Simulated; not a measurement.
# Tl2F6NaMoAl4Tb2Ge2Ni, PBE: a self-consistent calculation at fixed positions

Program: an electronic-structure code (development build), plane waves with its own PAW datasets. The cell is a stack of two films. It was generated, and needn't be a real material.

## Input

Lengths are in Å, energies in eV and positions fractional. Keys for the starting density, mixing and convergence are left out.

```yaml
crystal:
  lattice:
    - [6.286485, -0.064327, 0.088339]
    - [-0.100839, 9.321016, 0.034234]
    - [0.092786, 0.022938, 6.417782]
  atoms:
    - { symbol: Tl, position: [0.091351, 0.080714, 0.360862] }
    - { symbol: Tl, position: [0.108201, 0.585359, 0.346777] }
    - { symbol: F, position: [0.590624, 0.071377, 0.360352] }
    - { symbol: F, position: [0.336875, 0.333247, 0.111809] }
    - { symbol: F, position: [0.612297, 0.609783, 0.342733] }
    - { symbol: F, position: [0.38308, 0.826296, 0.148709] }
    - { symbol: F, position: [0.840727, 0.841875, 0.144104] }
    - { symbol: F, position: [0.86818, 0.327989, 0.104812] }
    - { symbol: Na, position: [0.610939, 0.333944, 0.348263] }
    - { symbol: Mo, position: [0.603397, 0.836148, 0.362014] }
    - { symbol: Al, position: [0.40747, 0.693812, 0.88744] }
    - { symbol: Al, position: [0.900608, 0.695752, 0.881527] }
    - { symbol: Al, position: [0.382544, 0.93751, 0.769351] }
    - { symbol: Al, position: [0.889028, 0.931268, 0.778175] }
    - { symbol: Tb, position: [0.14248, 0.435621, 0.773491] }
    - { symbol: Tb, position: [0.641313, 0.202812, 0.897924] }
    - { symbol: Ge, position: [0.139919, 0.147343, 0.906072] }
    - { symbol: Ge, position: [0.634013, 0.482841, 0.747872] }
    - { symbol: Ni, position: [0.148466, 0.771927, 0.601814] }
kpoints:
  mp_grid: { grid: [3, 2, 3], shift: [0.0, 0.0, 0.5] }
magnetization:
  spin_polarized: false
scf:
  occupations: { method: fermi_dirac }
  lower_state_search: "off"
hamiltonian:
  pseudopotentials: { kind: paw }
  xc: pbe
basis:
  ecutwfc: 420
```

## Result

- Free energy: -70638.1872 eV per cell, -3717.7993 eV per atom (its zero depends on the PAW datasets)
- Energy extrapolated to zero smearing: -70637.1594 eV per cell
- Valence electrons: 187
- k-points at the start of the run: 10
- Spin: not polarised

Electrons near each atom are the smooth valence density's integral over a sphere (radii in Å: Tl 1.40, F 0.96, Na 1.40, Mo 1.40, Al 1.40, Tb 1.40, Ge 1.40, Ni 1.38). The spheres may overlap, only waves up to 11 Å⁻¹ are summed, and the values aren't ionic charges.

| Atom | Electrons |
|---|---|
| Tl 1 | 11.15 |
| Tl 2 | 11.27 |
| F 3 | 6.65 |
| F 4 | 6.65 |
| F 5 | 6.65 |
| F 6 | 6.72 |
| F 7 | 6.70 |
| F 8 | 6.68 |
| Na 9 | 8.33 |
| Mo 10 | 12.48 |
| Al 11 | 2.12 |
| Al 12 | 2.14 |
| Al 13 | 2.12 |
| Al 14 | 2.13 |
| Tb 15 | 16.88 |
| Tb 16 | 16.89 |
| Ge 17 | 12.85 |
| Ge 18 | 12.87 |
| Ni 19 | 17.73 |

Long-wave Fourier components of the smooth valence density, as its integral over the cell times exp(-iG·r), in electrons:

| h k l | d, Å | Re | Im |
|---|---|---|---|
| 0 1 0 | 9.319 | -7.45 | -6.81 |
| 0 0 1 | 6.416 | 0.88 | 0.29 |
| 1 0 0 | 6.284 | 0.69 | -6.11 |
| 0 1 1 | 5.304 | 15.0 | -54.2 |
| 0 1 -1 | 5.266 | -12.2 | -18.1 |
| 1 -1 0 | 5.262 | -10.3 | -3.18 |
| 1 1 0 | 5.159 | 9.52 | 5.52 |
| 0 2 0 | 4.660 | -15.9 | 8.08 |
| 1 0 1 | 4.555 | 12.8 | 19.0 |
| 1 0 -1 | 4.426 | -16.0 | -7.26 |
| 1 -1 1 | 4.108 | 17.6 | 0.80 |
| 1 1 1 | 4.076 | -13.2 | 6.98 |
| 1 -1 -1 | 4.030 | -2.79 | 12.1 |
| 1 1 -1 | 3.967 | -1.77 | -14.6 |

This state isn't known to be the ground state.
